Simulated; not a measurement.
# Li2P2Ge6, a composed functional: a self-consistent calculation at fixed positions

Program: an electronic-structure code (development build), plane waves with its own PAW datasets. The cell is a known structure type with other elements put in, then strained and with its atoms displaced. It was generated, and needn't be a real material.

## Input

Lengths are in Å, energies in eV and positions fractional. Keys for the starting density, mixing and convergence are left out.

```yaml
crystal:
  lattice:
    - [5.191001, 3.30503, 0.061085]
    - [5.219402, -3.350084, 0.174367]
    - [3.442554, 0.070421, -5.114444]
  atoms:
    - { symbol: Li, position: [0.244506, 0.77792, 0.021973] }
    - { symbol: Li, position: [0.773525, 0.239806, 0.977426] }
    - { symbol: P, position: [0.125789, 0.175461, 0.440705] }
    - { symbol: P, position: [0.858807, 0.850385, 0.58983] }
    - { symbol: Ge, position: [0.736747, 0.237575, 0.52755] }
    - { symbol: Ge, position: [0.206822, 0.758879, 0.514769] }
    - { symbol: Ge, position: [0.21663, 0.175456, 0.669793] }
    - { symbol: Ge, position: [0.818101, 0.817757, 0.273058] }
    - { symbol: Ge, position: [0.30323, 0.317335, 0.084968] }
    - { symbol: Ge, position: [0.691159, 0.67034, 0.938326] }
kpoints:
  mp_grid: { grid: [4, 4, 4], shift: [0.0, 0.0, 0.0] }
magnetization:
  spin_polarized: false
scf:
  occupations: { method: tetrahedron }
  lower_state_search: "off"
hamiltonian:
  pseudopotentials: { kind: paw }
  xc: { exchange: r2scan, correlation: pbesol }
basis:
  ecutwfc: 500
```

## Result

- Free energy: -27768.6212 eV per cell, -2776.8621 eV per atom (its zero depends on the PAW datasets)
- Valence electrons: 100
- k-points at the start of the run: 36
- Spin: not polarised

Electrons near each atom are the smooth valence density's integral over a sphere (radii in Å: Li 1.40, P 1.39, Ge 1.40). The spheres may overlap, only waves up to 11 Å⁻¹ are summed, and the values aren't ionic charges.

| Atom | Electrons |
|---|---|
| Li 1 | 3.07 |
| Li 2 | 3.01 |
| P 3 | 6.73 |
| P 4 | 6.41 |
| Ge 5 | 13.36 |
| Ge 6 | 13.58 |
| Ge 7 | 13.67 |
| Ge 8 | 12.98 |
| Ge 9 | 13.23 |
| Ge 10 | 13.27 |

Long-wave Fourier components of the smooth valence density, as its integral over the cell times exp(-iG·r), in electrons:

| h k l | d, Å | Re | Im |
|---|---|---|---|
| 0 1 0 | 5.365 | 5.66 | -0.51 |
| 1 0 0 | 5.235 | 6.57 | -0.41 |
| 0 0 1 | 5.189 | -11.5 | 0.89 |
| 1 1 1 | 4.895 | -6.18 | 0.35 |
| 1 0 1 | 4.566 | -7.54 | 2.43 |
| 0 1 1 | 4.469 | -6.85 | 4.92 |
| 1 1 0 | 4.383 | -6.92 | 4.38 |
| 1 -1 0 | 3.326 | 21.1 | -5.85 |
| 0 1 -1 | 3.267 | -22.5 | 2.83 |
| 1 0 -1 | 3.174 | -18.2 | 5.41 |
| 1 2 1 | 3.087 | 22.8 | -0.52 |
| 1 1 2 | 3.076 | 31.6 | -1.95 |
| 2 1 1 | 3.066 | 15.6 | -0.85 |
| 1 -1 1 | 2.844 | 26.0 | -1.25 |

This state isn't known to be the ground state.
